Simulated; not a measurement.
# SnCoNi, a composed functional: a self-consistent calculation at fixed positions

Program: an electronic-structure code (development build), plane waves with its own PAW datasets. The cell is a known structure type with other elements put in, then strained and with its atoms displaced. It was generated, and needn't be a real material.

## Input

Lengths are in Å, energies in eV and positions fractional. Keys for the starting density, mixing and convergence are left out.

```yaml
crystal:
  lattice:
    - [-0.078429, 3.031371, 3.002331]
    - [2.946379, -0.010053, 2.933956]
    - [2.891657, 2.908273, 0.04467]
  atoms:
    - { symbol: Sn, position: [0.48472, 0.500651, 0.50083] }
    - { symbol: Co, position: [0.986284, 0.992473, 0.014649] }
    - { symbol: Ni, position: [0.237916, 0.250337, 0.256297] }
kpoints:
  mp_grid: { grid: [5, 5, 5], shift: [0.0, 0.0, 0.0] }
magnetization:
  spin_polarized: false
scf:
  occupations: { method: cold, width: 0.0228 }
  lower_state_search: "off"
hamiltonian:
  pseudopotentials: { kind: paw }
  xc:
    exchange: { pbe: { weight: 1.0, kappa: 1.206, mu: 0.2322 } }
    correlation: pbe
basis:
  ecutwfc: 420
```

## Result

- Free energy: -17023.4523 eV per cell, -5674.4841 eV per atom (its zero depends on the PAW datasets)
- Energy extrapolated to zero smearing: -17023.4520 eV per cell
- Valence electrons: 49
- k-points at the start of the run: 63
- Spin: not polarised

Electrons near each atom are the smooth valence density's integral over a sphere (radii in Å: Sn 1.40, Co 1.39, Ni 1.38). The spheres may overlap, only waves up to 11 Å⁻¹ are summed, and the values aren't ionic charges.

| Atom | Electrons |
|---|---|
| Sn 1 | 12.37 |
| Co 2 | 16.43 |
| Ni 3 | 17.88 |

Long-wave Fourier components of the smooth valence density, as its integral over the cell times exp(-iG·r), in electrons:

| h k l | d, Å | Re | Im |
|---|---|---|---|
| 1 0 0 | 3.521 | 5.42 | -14.3 |
| 0 1 0 | 3.414 | 4.32 | -13.7 |
| 1 1 1 | 3.399 | 3.90 | 14.1 |
| 0 0 1 | 3.332 | 3.77 | -15.4 |
| 1 0 1 | 2.971 | 6.99 | 0.16 |
| 0 1 1 | 2.956 | 6.97 | -0.07 |
| 1 1 0 | 2.944 | 6.84 | 1.40 |
| 1 -1 0 | 2.144 | 26.8 | 1.82 |
| 2 1 1 | 2.132 | 26.5 | 3.52 |
| 1 0 -1 | 2.093 | 26.1 | 3.57 |
| 1 2 1 | 2.079 | 26.1 | 1.68 |
| 0 1 -1 | 2.053 | 25.8 | 1.77 |
| 1 1 2 | 2.050 | 25.8 | -0.11 |
| 2 0 1 | 1.832 | 3.23 | 9.43 |

This state isn't known to be the ground state.
